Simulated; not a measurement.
# KCd4Co3, PBE: a self-consistent calculation at fixed positions

Program: an electronic-structure code (development build), plane waves with its own PAW datasets. The cell is a known structure type with other elements put in, at an estimated volume. It was generated, and needn't be a real material.

## Input

Lengths are in Å, energies in eV and positions fractional. Keys for the starting density, mixing and convergence are left out.

```yaml
crystal:
  lattice:
    - [4.187427, 0.0, 0.0]
    - [-2.093713, 3.626423, 0.0]
    - [-2.093713, 1.208808, 11.344037]
  atoms:
    - { symbol: K, position: [0.5, 0.5, 0.5] }
    - { symbol: Cd, position: [0.09027, 0.90973, 0.27081] }
    - { symbol: Cd, position: [0.90973, 0.09027, 0.72919] }
    - { symbol: Cd, position: [0.30177, 0.69823, 0.90531] }
    - { symbol: Cd, position: [0.69823, 0.30177, 0.09469] }
    - { symbol: Co, position: [0.22904, 0.77096, 0.68712] }
    - { symbol: Co, position: [0.77096, 0.22904, 0.31288] }
    - { symbol: Co, position: [0.0, 0.0, 0.0] }
kpoints:
  mp_grid: { grid: [5, 5, 2], shift: [0.5, 0.5, 0.0] }
magnetization:
  spin_polarized: false
scf:
  occupations: { method: fermi_dirac }
  lower_state_search: "off"
hamiltonian:
  pseudopotentials: { kind: paw }
  xc: pbe
basis:
  ecutwfc: 420
```

## Result

- Free energy: -49927.3449 eV per cell, -6240.9181 eV per atom (its zero depends on the PAW datasets)
- Energy extrapolated to zero smearing: -49927.1066 eV per cell
- Valence electrons: 140
- k-points at the start of the run: 18
- Spin: not polarised

Electrons near each atom are the smooth valence density's integral over a sphere (radii in Å: K 1.40, Cd 1.40, Co 1.39). The spheres may overlap, only waves up to 11 Å⁻¹ are summed, and the values aren't ionic charges.

| Atom | Electrons |
|---|---|
| K 1 | 7.88 |
| Cd 2 | 18.92 |
| Cd 3 | 18.92 |
| Cd 4 | 18.90 |
| Cd 5 | 18.90 |
| Co 6 | 16.62 |
| Co 7 | 16.62 |
| Co 8 | 16.49 |

Long-wave Fourier components of the smooth valence density, as its integral over the cell times exp(-iG·r), in electrons:

| h k l | d, Å | Re | Im |
|---|---|---|---|
| 0 0 1 | 11.344 | 22.3 | 0.00 |
| 0 0 2 | 5.672 | -20.1 | 0.00 |
| 0 0 3 | 3.781 | 39.1 | 0.00 |
| 1 -1 -1 | 3.606 | 27.1 | 0.00 |
| 0 1 0 | 3.606 | 27.1 | 0.00 |
| 1 0 0 | 3.606 | 27.1 | 0.00 |
| 0 1 1 | 3.547 | -18.0 | 0.00 |
| 1 -1 0 | 3.547 | -18.0 | 0.00 |
| 1 0 -1 | 3.547 | -18.0 | 0.00 |
| 1 -1 -2 | 3.336 | 30.8 | 0.00 |
| 0 1 -1 | 3.336 | 30.8 | 0.00 |
| 1 0 1 | 3.336 | 30.8 | 0.00 |
| 0 1 2 | 3.200 | -31.1 | 0.00 |
| 1 0 -2 | 3.200 | -31.1 | 0.00 |

This state isn't known to be the ground state.
